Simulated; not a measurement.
# Lu2I2O2, PBE0: a self-consistent calculation at fixed positions

Program: an electronic-structure code (development build), plane waves with its own PAW datasets. The cell is strained, with displaced atoms. It was generated, and needn't be a real material.

## Input

Lengths are in Å, energies in eV and positions fractional. Keys for the starting density, mixing and convergence are left out.

```yaml
crystal:
  lattice:
    - [4.124665, 0.07461, 0.039607]
    - [0.07461, 4.019122, 0.026079]
    - [0.094325, 0.062107, 9.128697]
  atoms:
    - { symbol: Lu, position: [0.767225, 0.766793, 0.374735] }
    - { symbol: Lu, position: [0.254581, 0.221577, 0.589812] }
    - { symbol: I, position: [0.205141, 0.189129, 0.193685] }
    - { symbol: I, position: [0.768348, 0.766702, 0.851247] }
    - { symbol: O, position: [0.867685, 0.29004, 0.480114] }
    - { symbol: O, position: [0.210453, 0.788281, 0.491407] }
kpoints:
  mp_grid: { grid: [3, 3, 1], shift: [0, 0, 0] }
magnetization:
  spin_polarized: false
scf:
  occupations: { method: fermi_dirac, width: 0.0329 }
hamiltonian:
  pseudopotentials: { kind: paw }
  xc: pbe0
basis:
  ecutwfc: 420
```

## Result

The hybrid ran on the mesh above. Its free energy and density were then corrected to a 5×5×2 mesh, by adding the change that a PBE run showed between the two meshes.

- Free energy: -45636.7413 eV per cell, -7606.1236 eV per atom (its zero depends on the PAW datasets)
- Valence electrons: 96
- k-points at the start of the run: 5
- Spin: not polarised

Electrons near each atom are the smooth valence density's integral over a sphere (radii in Å: Lu 1.40, I 1.40, O 0.95). The spheres may overlap, only waves up to 11 Å⁻¹ are summed, and the values aren't ionic charges.

| Atom | Electrons |
|---|---|
| Lu 1 | 22.87 |
| Lu 2 | 23.25 |
| I 3 | 15.17 |
| I 4 | 15.08 |
| O 5 | 5.85 |
| O 6 | 5.82 |

Long-wave Fourier components of the smooth valence density, as its integral over the cell times exp(-iG·r), in electrons:

| h k l | d, Å | Re | Im |
|---|---|---|---|
| 0 0 1 | 9.127 | -33.2 | -7.18 |
| 0 0 2 | 4.563 | 5.45 | 8.14 |
| 1 0 0 | 4.122 | 11.5 | -0.95 |
| 0 1 0 | 4.017 | 11.5 | 1.05 |
| 1 0 1 | 3.784 | -0.42 | 2.75 |
| 1 0 -1 | 3.729 | -7.18 | 11.3 |
| 0 1 1 | 3.694 | 1.16 | 2.88 |
| 0 1 -1 | 3.659 | -5.09 | 8.30 |
| 1 0 2 | 3.089 | -48.3 | -1.65 |
| 0 0 3 | 3.042 | -13.0 | 11.0 |
| 0 1 2 | 3.034 | -49.8 | -5.57 |
| 1 0 -2 | 3.030 | 50.6 | -6.68 |
| 0 1 -2 | 2.996 | 45.4 | -0.51 |
| 1 1 0 | 2.931 | -43.7 | -6.62 |

This state isn't known to be the ground state.
